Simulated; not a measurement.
# Ni2Al2Sc, a composed functional: a self-consistent calculation at fixed positions

Program: an electronic-structure code (development build), plane waves with its own PAW datasets. The cell is a known structure type with other elements put in, then strained and with its atoms displaced. It was generated, and needn't be a real material.

## Input

Lengths are in Å, energies in eV and positions fractional. Keys for the starting density, mixing and convergence are left out.

```yaml
crystal:
  lattice:
    - [-0.010961, 3.758693, 0.043754]
    - [3.790992, -0.010961, 0.004383]
    - [1.884743, 1.821239, -4.541704]
  atoms:
    - { symbol: Ni, position: [0.793336, 0.255423, 0.478977], spin: 2.0 }
    - { symbol: Ni, position: [0.289588, 0.743621, 0.484819], spin: -2.0 }
    - { symbol: Al, position: [0.3888, 0.437462, 0.233563] }
    - { symbol: Al, position: [0.6548, 0.644365, 0.715212] }
    - { symbol: Sc, position: [0.975862, 0.021376, 0.025499] }
kpoints:
  mp_grid: { grid: [5, 5, 4], shift: [0, 0, 0] }
magnetization:
  spin_polarized: true
scf:
  occupations: { method: methfessel_paxton, width: 0.1472 }
hamiltonian:
  pseudopotentials: { kind: paw }
  xc:
    exchange: pbe
    correlation: pbe
    exx: { coeff: 0.472, omega: 0.173 }
basis:
  ecutwfc: 420
```

## Result

- Free energy: -14886.1014 eV per cell, -2977.2203 eV per atom (its zero depends on the PAW datasets)
- Energy extrapolated to zero smearing: -14886.1016 eV per cell
- Valence electrons: 53
- k-points at the start of the run: 51
- Spin: collinear
- Total spin moment of the cell: about -0.9 μB

Electrons near each atom are the smooth valence density's integral over a sphere (radii in Å: Ni 1.38, Al 1.40, Sc 1.40). The spheres may overlap, only waves up to 11 Å⁻¹ are summed, and the values aren't ionic charges. The spin moments are the program's own, from other spheres that don't overlap.

| Atom | Electrons | Spin moment, μB |
|---|---|---|
| Ni 1 | 18.39 | -0.66 |
| Ni 2 | 18.45 | -0.61 |
| Al 3 | 3.28 | 0.02 |
| Al 4 | 3.19 | 0.03 |
| Sc 5 | 9.50 | -0.01 |

Long-wave Fourier components of the smooth valence density, as its integral over the cell times exp(-iG·r), in electrons:

| h k l | d, Å | Re | Im |
|---|---|---|---|
| 0 0 1 | 4.565 | -23.5 | -4.98 |
| 0 1 0 | 3.504 | 4.45 | -0.56 |
| 1 0 0 | 3.504 | 6.06 | 1.16 |
| 0 1 1 | 3.498 | 6.28 | -1.90 |
| 1 0 1 | 3.447 | 5.92 | -0.09 |
| 1 -1 0 | 2.677 | -19.0 | 8.43 |
| 1 1 1 | 2.661 | -19.5 | 2.76 |
| 1 0 -1 | 2.392 | 4.20 | 1.78 |
| 0 1 -1 | 2.376 | 6.34 | -0.08 |
| 0 1 2 | 2.370 | 4.51 | -2.18 |
| 1 0 2 | 2.339 | 4.26 | -0.78 |
| 1 -1 -1 | 2.324 | 26.2 | -6.67 |
| 1 1 0 | 2.317 | 27.5 | -5.91 |
| 1 -1 1 | 2.294 | 27.7 | -2.93 |

This state isn't known to be the ground state.
